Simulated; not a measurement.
# KH, PBE: a self-consistent calculation at fixed positions

Program: an electronic-structure code (development build), plane waves with its own PAW datasets. The cell is a known structure type with other elements put in, then strained and with its atoms displaced. It was generated, and needn't be a real material.

## Input

Lengths are in Å, energies in eV and positions fractional. Keys for the starting density, mixing and convergence are left out.

```yaml
crystal:
  lattice:
    - [-0.104061, 2.989378, 2.960097]
    - [2.77446, -0.03924, 2.895276]
    - [2.792747, 2.942844, -0.057527]
  atoms:
    - { symbol: K, position: [0.986857, 0.005839, 0.048839] }
    - { symbol: H, position: [0.498814, 0.496136, 0.513449] }
kpoints:
  mp_grid: { grid: [5, 5, 5], shift: [0.0, 0.0, 0.5] }
magnetization:
  spin_polarized: false
scf:
  occupations: { method: fermi_dirac }
  lower_state_search: "off"
hamiltonian:
  pseudopotentials: { kind: paw }
  xc: pbe
basis:
  ecutwfc: 420
```

## Result

- Free energy: -1554.0308 eV per cell, -777.0154 eV per atom (its zero depends on the PAW datasets)
- Energy extrapolated to zero smearing: -1554.0308 eV per cell
- Valence electrons: 10
- k-points at the start of the run: 63
- Spin: not polarised

Electrons near each atom are the smooth valence density's integral over a sphere (radii in Å: K 1.40, H 0.66). The spheres may overlap, only waves up to 11 Å⁻¹ are summed, and the values aren't ionic charges.

| Atom | Electrons |
|---|---|
| K 1 | 7.82 |
| H 2 | 0.59 |

Long-wave Fourier components of the smooth valence density, as its integral over the cell times exp(-iG·r), in electrons:

| h k l | d, Å | Re | Im |
|---|---|---|---|
| 1 0 0 | 3.460 | 4.70 | 0.46 |
| 0 0 1 | 3.387 | 4.40 | -1.61 |
| 0 1 0 | 3.357 | 4.62 | -0.22 |
| 1 1 1 | 3.296 | 4.39 | -1.36 |
| 1 0 1 | 2.985 | 5.76 | -1.19 |
| 1 1 0 | 2.954 | 5.83 | 0.26 |
| 0 1 1 | 2.833 | 5.32 | -1.66 |
| 2 1 1 | 2.101 | 3.64 | -0.59 |
| 0 1 -1 | 2.098 | 3.57 | 0.91 |
| 1 0 -1 | 2.089 | 3.42 | 1.25 |
| 1 -1 0 | 2.086 | 3.63 | 0.37 |
| 1 1 2 | 2.025 | 2.98 | -1.68 |
| 1 2 1 | 2.003 | 3.25 | -0.88 |
| 2 0 1 | 1.813 | 2.03 | -0.32 |

This state isn't known to be the ground state.
